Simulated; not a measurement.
# Cu2Pd2S4, PBE: a self-consistent calculation at fixed positions

Program: an electronic-structure code (development build), plane waves with its own PAW datasets. The cell is a known structure type with other elements put in, at an estimated volume. It was generated, and needn't be a real material.

## Input

Lengths are in Å, energies in eV and positions fractional. Keys for the starting density, mixing and convergence are left out.

```yaml
crystal:
  lattice:
    - [0.0, 5.237831, 0.0]
    - [5.237831, 0.0, 0.0]
    - [2.618916, 2.618916, -5.147869]
  atoms:
    - { symbol: Cu, position: [0.0, 0.0, 0.0] }
    - { symbol: Cu, position: [0.75, 0.25, 0.5] }
    - { symbol: Pd, position: [0.5, 0.5, 0.0] }
    - { symbol: Pd, position: [0.25, 0.75, 0.5] }
    - { symbol: S, position: [0.375, 0.395, 0.75] }
    - { symbol: S, position: [0.605, 0.125, 0.25] }
    - { symbol: S, position: [0.875, 0.855, 0.75] }
    - { symbol: S, position: [0.145, 0.625, 0.25] }
kpoints:
  mp_grid: { grid: [4, 4, 4], shift: [0.0, 0.0, 0.0] }
magnetization:
  spin_polarized: false
scf:
  occupations: { method: fermi_dirac }
  lower_state_search: "off"
hamiltonian:
  pseudopotentials: { kind: paw }
  xc: pbe
basis:
  ecutwfc: 420
```

## Result

- Free energy: -30804.5325 eV per cell, -3850.5666 eV per atom (its zero depends on the PAW datasets)
- Energy extrapolated to zero smearing: -30804.4377 eV per cell
- Valence electrons: 98
- k-points at the start of the run: 13
- Spin: not polarised

Electrons near each atom are the smooth valence density's integral over a sphere (radii in Å: Cu 1.40, Pd 1.40, S 1.32). The spheres may overlap, only waves up to 11 Å⁻¹ are summed, and the values aren't ionic charges.

| Atom | Electrons |
|---|---|
| Cu 1 | 18.64 |
| Cu 2 | 18.64 |
| Pd 3 | 17.90 |
| Pd 4 | 17.90 |
| S 5 | 5.67 |
| S 6 | 5.67 |
| S 7 | 5.67 |
| S 8 | 5.67 |

Long-wave Fourier components of the smooth valence density, as its integral over the cell times exp(-iG·r), in electrons:

| h k l | d, Å | Re | Im |
|---|---|---|---|
| 0 1 1 | 4.668 | 1.27 | 1.27 |
| 1 0 1 | 4.668 | 1.27 | -1.27 |
| 0 1 0 | 4.668 | 1.27 | -1.27 |
| 1 0 0 | 4.668 | 1.27 | 1.27 |
| 1 1 0 | 3.006 | 52.2 | 10.3 |
| 1 1 2 | 3.006 | 52.2 | -10.3 |
| 1 -1 1 | 3.006 | 52.2 | 10.3 |
| 1 -1 -1 | 3.006 | 52.2 | -10.3 |
| 0 1 2 | 2.871 | 3.53 | -3.53 |
| 1 0 2 | 2.871 | 3.53 | 3.53 |
| 0 1 -1 | 2.871 | 3.53 | 3.53 |
| 1 0 -1 | 2.871 | 3.53 | -3.53 |
| 0 2 1 | 2.619 | 39.9 | 0.00 |
| 2 0 1 | 2.619 | 39.9 | 0.00 |

This state isn't known to be the ground state.
